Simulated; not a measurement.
# BaNd2CoO5, PBE: a self-consistent calculation at fixed positions

Program: an electronic-structure code (development build), plane waves with its own PAW datasets. The cell is strained, with displaced atoms. It was generated, and needn't be a real material.

## Input

Lengths are in Å, energies in eV and positions fractional. Keys for the starting density, mixing and convergence are left out.

```yaml
crystal:
  lattice:
    - [0.071961, 5.949703, -0.005969]
    - [3.882009, 0.046008, 0.013687]
    - [1.955779, 3.003768, -5.893753]
  atoms:
    - { symbol: Ba, position: [0.984036, 0.970221, 0.013341] }
    - { symbol: Nd, position: [0.6771, 0.220026, 0.599881] }
    - { symbol: Nd, position: [0.284147, 0.801468, 0.415517] }
    - { symbol: Co, position: [0.504959, 0.481962, 0.000138] }
    - { symbol: O, position: [0.471391, 0.032898, 0.973244] }
    - { symbol: O, position: [0.150938, 0.370492, 0.308635] }
    - { symbol: O, position: [0.602077, 0.309552, 0.305657] }
    - { symbol: O, position: [0.868389, 0.673485, 0.702345] }
    - { symbol: O, position: [0.411091, 0.666069, 0.713235] }
kpoints:
  mp_grid: { grid: [4, 5, 3], shift: [0.0, 0.5, 0.0] }
magnetization:
  spin_polarized: false
scf:
  occupations: { method: fermi_dirac }
  lower_state_search: "off"
hamiltonian:
  pseudopotentials: { kind: paw }
  xc: pbe
basis:
  ecutwfc: 420
```

## Result

- Free energy: -28581.5211 eV per cell, -3175.7246 eV per atom (its zero depends on the PAW datasets)
- Energy extrapolated to zero smearing: -28580.9517 eV per cell
- Valence electrons: 85
- k-points at the start of the run: 31
- Spin: not polarised

Electrons near each atom are the smooth valence density's integral over a sphere (radii in Å: Ba 1.40, Nd 1.40, Co 1.39, O 0.95). The spheres may overlap, only waves up to 11 Å⁻¹ are summed, and the values aren't ionic charges.

| Atom | Electrons |
|---|---|
| Ba 1 | 7.35 |
| Nd 2 | 11.73 |
| Nd 3 | 11.64 |
| Co 4 | 16.89 |
| O 5 | 5.72 |
| O 6 | 5.63 |
| O 7 | 5.62 |
| O 8 | 5.61 |
| O 9 | 5.62 |

Long-wave Fourier components of the smooth valence density, as its integral over the cell times exp(-iG·r), in electrons:

| h k l | d, Å | Re | Im |
|---|---|---|---|
| 0 0 1 | 5.897 | 2.74 | 1.57 |
| 1 0 1 | 5.316 | -20.6 | -1.55 |
| 1 0 0 | 5.307 | -23.1 | -0.74 |
| 0 1 0 | 3.695 | -10.2 | -1.52 |
| 0 1 1 | 3.679 | -12.0 | -0.95 |
| 1 1 1 | 3.287 | 2.20 | 0.48 |
| 1 0 2 | 3.283 | 0.94 | -2.46 |
| 1 0 -1 | 3.277 | -0.39 | 2.85 |
| 1 -1 0 | 3.215 | -0.69 | -6.33 |
| 2 0 1 | 2.974 | 15.7 | 6.86 |
| 0 0 2 | 2.949 | 10.7 | 1.77 |
| 1 1 0 | 2.877 | 20.3 | 4.60 |
| 1 1 2 | 2.865 | 19.9 | -1.64 |
| 1 -1 1 | 2.832 | 21.5 | -1.40 |

This state isn't known to be the ground state.
